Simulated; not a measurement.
# Sr4H8, PBE: a self-consistent calculation at fixed positions

Program: an electronic-structure code (development build), plane waves with its own PAW datasets. The cell is disordered. It was generated, and needn't be a real material.

## Input

Lengths are in Å, energies in eV and positions fractional. Keys for the starting density, mixing and convergence are left out.

```yaml
crystal:
  lattice:
    - [5.782686, -0.28092, 0.467696]
    - [0.667096, 6.201573, -0.413447]
    - [-1.063259, 0.104115, 5.261937]
  atoms:
    - { symbol: Sr, position: [0.29351, 0.041706, 0.587072] }
    - { symbol: Sr, position: [0.777332, 0.372666, 0.614186] }
    - { symbol: Sr, position: [0.221737, 0.527101, 0.268671] }
    - { symbol: Sr, position: [0.668529, 0.839639, 0.101151] }
    - { symbol: H, position: [0.528174, 0.465908, 0.952781] }
    - { symbol: H, position: [0.936851, 0.846907, 0.609633] }
    - { symbol: H, position: [0.366101, 0.171661, 0.104269] }
    - { symbol: H, position: [0.764584, 0.221997, 0.113866] }
    - { symbol: H, position: [0.967652, 0.091919, 0.036021] }
    - { symbol: H, position: [0.191653, 0.820355, 0.920298] }
    - { symbol: H, position: [0.169981, 0.470927, 0.804864] }
    - { symbol: H, position: [0.732427, 0.445768, 0.121328] }
kpoints:
  mp_grid: { grid: [3, 3, 4], shift: [0.5, 0.5, 0.0] }
magnetization:
  spin_polarized: false
scf:
  occupations: { method: fermi_dirac }
  lower_state_search: "off"
hamiltonian:
  pseudopotentials: { kind: paw }
  xc: pbe
basis:
  ecutwfc: 420
```

## Result

- Free energy: -14300.7780 eV per cell, -1191.7315 eV per atom (its zero depends on the PAW datasets)
- Energy extrapolated to zero smearing: -14300.7268 eV per cell
- Valence electrons: 48
- k-points at the start of the run: 19
- Spin: not polarised

Electrons near each atom are the smooth valence density's integral over a sphere (radii in Å: Sr 1.40, H 0.66). The spheres may overlap, only waves up to 11 Å⁻¹ are summed, and the values aren't ionic charges.

| Atom | Electrons |
|---|---|
| Sr 1 | 8.05 |
| Sr 2 | 8.05 |
| Sr 3 | 8.05 |
| Sr 4 | 8.06 |
| H 5 | 0.60 |
| H 6 | 0.56 |
| H 7 | 0.59 |
| H 8 | 0.54 |
| H 9 | 0.54 |
| H 10 | 0.57 |
| H 11 | 0.59 |
| H 12 | 0.59 |

Long-wave Fourier components of the smooth valence density, as the integral over the cell of the density times exp(-iG·r), in electrons:

| h k l | d, Å | Re | Im |
|---|---|---|---|
| 0 1 0 | 6.231 | -1.88 | -0.88 |
| 1 0 0 | 5.761 | -2.18 | -0.69 |
| 0 0 1 | 5.321 | -2.36 | -2.74 |
| 1 1 0 | 4.329 | -3.49 | -3.29 |
| 0 1 -1 | 4.174 | -5.08 | 3.06 |
| 1 0 -1 | 4.157 | -0.62 | 3.62 |
| 1 -1 0 | 4.137 | -3.73 | 0.28 |
| 0 1 1 | 3.930 | 6.65 | 10.1 |
| 1 0 1 | 3.701 | -4.29 | 6.26 |
| 1 1 -1 | 3.594 | -12.0 | 2.09 |
| 1 -1 -1 | 3.336 | -6.12 | 11.1 |
| 1 -1 1 | 3.200 | 15.6 | 6.64 |
| 1 1 1 | 3.163 | 6.41 | 8.76 |
| 0 2 0 | 3.115 | 6.94 | 6.03 |

This state isn't known to be the ground state.
